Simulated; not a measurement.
# Nd2F2S2, r2SCAN +U: a self-consistent calculation at fixed positions

Program: an electronic-structure code (development build), plane waves with its own PAW datasets. The cell is a slab in vacuum. It was generated, and needn't be a real material.

## Input

Lengths are in Å, energies in eV and positions fractional. Keys for the starting density, mixing and convergence are left out.

```yaml
crystal:
  lattice:
    - [6.53989, 0.0, 0.0]
    - [-0.020504, 4.130409, 0.0]
    - [0.0, 0.0, 19.09777045]
  atoms:
    - { symbol: Nd, position: [0.215674, 0.242162, 0.55492187], spin: 3.0 }
    - { symbol: Nd, position: [0.768014, 0.741028, 0.45455777], spin: -3.0 }
    - { symbol: F, position: [0.981215, 0.785233, 0.55186699] }
    - { symbol: F, position: [0.982454, 0.256999, 0.44507813] }
    - { symbol: S, position: [0.633662, 0.287854, 0.54822847] }
    - { symbol: S, position: [0.368963, 0.779485, 0.45309356] }
kpoints:
  mp_grid: { grid: [3, 4, 1], shift: [0.5, 0.0, 0.0] }
magnetization:
  spin_polarized: true
scf:
  occupations: { method: gaussian, width: 0.0606 }
hamiltonian:
  pseudopotentials: { kind: paw }
  xc: r2scan
  hubbard:
    projectors: all-electron-ortho-atomic
    sites: [{ species: Nd, l: f, u: 7.46, j: 0.72 }]
efield:
  axis: 3
  dipole_correction: true
  amplitude: -0.024
basis:
  ecutwfc: 500
```

## Result

- Free energy: -18132.4427 eV per cell, -3022.0738 eV per atom (its zero depends on the PAW datasets)
- Energy extrapolated to zero smearing: -18132.4427 eV per cell
- Valence electrons: 54
- k-points at the start of the run: 7
- Spin: collinear
- Total spin moment of the cell: about 0.0 μB

Electrons near each atom are the smooth valence density's integral over a sphere (radii in Å: Nd 1.40, F 0.96, S 1.32). The spheres may overlap, only waves up to 11 Å⁻¹ are summed, and the values aren't ionic charges. The spin moments are the program's own, from other spheres that don't overlap.

| Atom | Electrons | Spin moment, μB |
|---|---|---|
| Nd 1 | 11.28 | 2.94 |
| Nd 2 | 11.40 | -2.91 |
| F 3 | 6.74 | -0.01 |
| F 4 | 6.72 | 0.00 |
| S 5 | 5.36 | -0.01 |
| S 6 | 5.34 | -0.02 |

Long-wave Fourier components of the smooth valence density, as the integral over the cell of the density times exp(-iG·r), in electrons:

| h k l | d, Å | Re | Im |
|---|---|---|---|
| 0 0 1 | 19.098 | -50.4 | 0.67 |
| 0 0 2 | 9.549 | 40.7 | -1.06 |
| 1 0 0 | 6.540 | 9.83 | 1.84 |
| 0 0 3 | 6.366 | -27.0 | 1.04 |
| 1 0 1 | 6.187 | -5.15 | -1.64 |
| 1 0 -1 | 6.187 | -13.3 | -2.17 |
| 1 0 2 | 5.396 | 0.00 | 1.56 |
| 1 0 -2 | 5.396 | 15.0 | 2.55 |
| 0 0 4 | 4.774 | 12.3 | -0.65 |
| 1 0 3 | 4.562 | 4.88 | -1.50 |
| 1 0 -3 | 4.562 | -14.6 | -2.84 |
| 0 1 0 | 4.130 | 0.82 | -0.11 |
| 0 1 1 | 4.037 | 2.76 | 0.19 |
| 0 1 -1 | 4.037 | -4.31 | -0.41 |

This state isn't known to be the ground state. An open f shell has many self-consistent states, and a run often ends in a higher one.
